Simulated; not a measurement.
# Ba2FeMoO6, a composed functional: a self-consistent calculation at fixed positions

Program: an electronic-structure code (development build), plane waves with its own PAW datasets. The cell is a slab in vacuum. It was generated, and needn't be a real material.

## Input

Lengths are in Å, energies in eV and positions fractional. Keys for the starting density, mixing and convergence are left out.

```yaml
crystal:
  lattice:
    - [5.621679, 0.0, 0.0]
    - [-0.020964, -5.66462, 0.0]
    - [0.0, 0.0, 12.231244]
  atoms:
    - { symbol: Ba, position: [0.313212, 0.118183, 0.103019] }
    - { symbol: Ba, position: [0.849304, 0.643651, 0.086396] }
    - { symbol: Fe, position: [0.907841, 0.160277, 0.249076] }
    - { symbol: Mo, position: [0.346186, 0.586119, 0.242095] }
    - { symbol: O, position: [0.62649, 0.361881, 0.222509] }
    - { symbol: O, position: [0.874865, 0.087736, 0.095795] }
    - { symbol: O, position: [0.127935, 0.875093, 0.243253] }
    - { symbol: O, position: [0.429189, 0.62889, 0.071292] }
    - { symbol: O, position: [0.632481, 0.886343, 0.254628] }
    - { symbol: O, position: [0.141768, 0.363128, 0.227428] }
kpoints:
  mp_grid: { grid: [3, 3, 1], shift: [0.5, 0.5, 0.0] }
magnetization:
  spin_polarized: false
scf:
  occupations: { method: fermi_dirac }
  lower_state_search: "off"
hamiltonian:
  pseudopotentials: { kind: paw }
  xc: { exchange: r2scan, correlation: pbesol }
basis:
  ecutwfc: 500
```

## Result

- Free energy: -24833.1169 eV per cell, -2483.3117 eV per atom (its zero depends on the PAW datasets)
- Energy extrapolated to zero smearing: -24833.0730 eV per cell
- Valence electrons: 86
- k-points at the start of the run: 5
- Spin: not polarised

Electrons near each atom are the smooth valence density's integral over a sphere (radii in Å: Ba 1.40, Fe 1.40, Mo 1.40, O 0.95). The spheres may overlap, only waves up to 11 Å⁻¹ are summed, and the values aren't ionic charges.

| Atom | Electrons |
|---|---|
| Ba 1 | 7.56 |
| Ba 2 | 7.46 |
| Fe 3 | 16.29 |
| Mo 4 | 13.11 |
| O 5 | 5.67 |
| O 6 | 5.66 |
| O 7 | 5.67 |
| O 8 | 5.62 |
| O 9 | 5.53 |
| O 10 | 6.02 |

Long-wave Fourier components of the smooth valence density, as its integral over the cell times exp(-iG·r), in electrons:

| h k l | d, Å | Re | Im |
|---|---|---|---|
| 0 0 1 | 12.231 | 28.2 | -69.0 |
| 0 0 2 | 6.116 | -37.1 | -28.8 |
| 0 1 0 | 5.665 | 0.89 | -5.01 |
| 1 0 0 | 5.622 | 5.23 | -0.71 |
| 0 1 1 | 5.140 | -7.42 | -0.28 |
| 0 1 -1 | 5.140 | 5.95 | 2.14 |
| 1 0 1 | 5.108 | -1.21 | -5.42 |
| 1 0 -1 | 5.108 | 0.91 | 5.70 |
| 0 1 2 | 4.156 | -2.55 | 9.36 |
| 0 1 -2 | 4.156 | 0.41 | 8.16 |
| 1 0 2 | 4.139 | -6.29 | 1.18 |
| 1 0 -2 | 4.139 | -5.47 | 2.04 |
| 0 0 3 | 4.077 | -8.82 | 21.3 |
| 1 -1 0 | 3.998 | 6.66 | 22.2 |

This state isn't known to be the ground state.
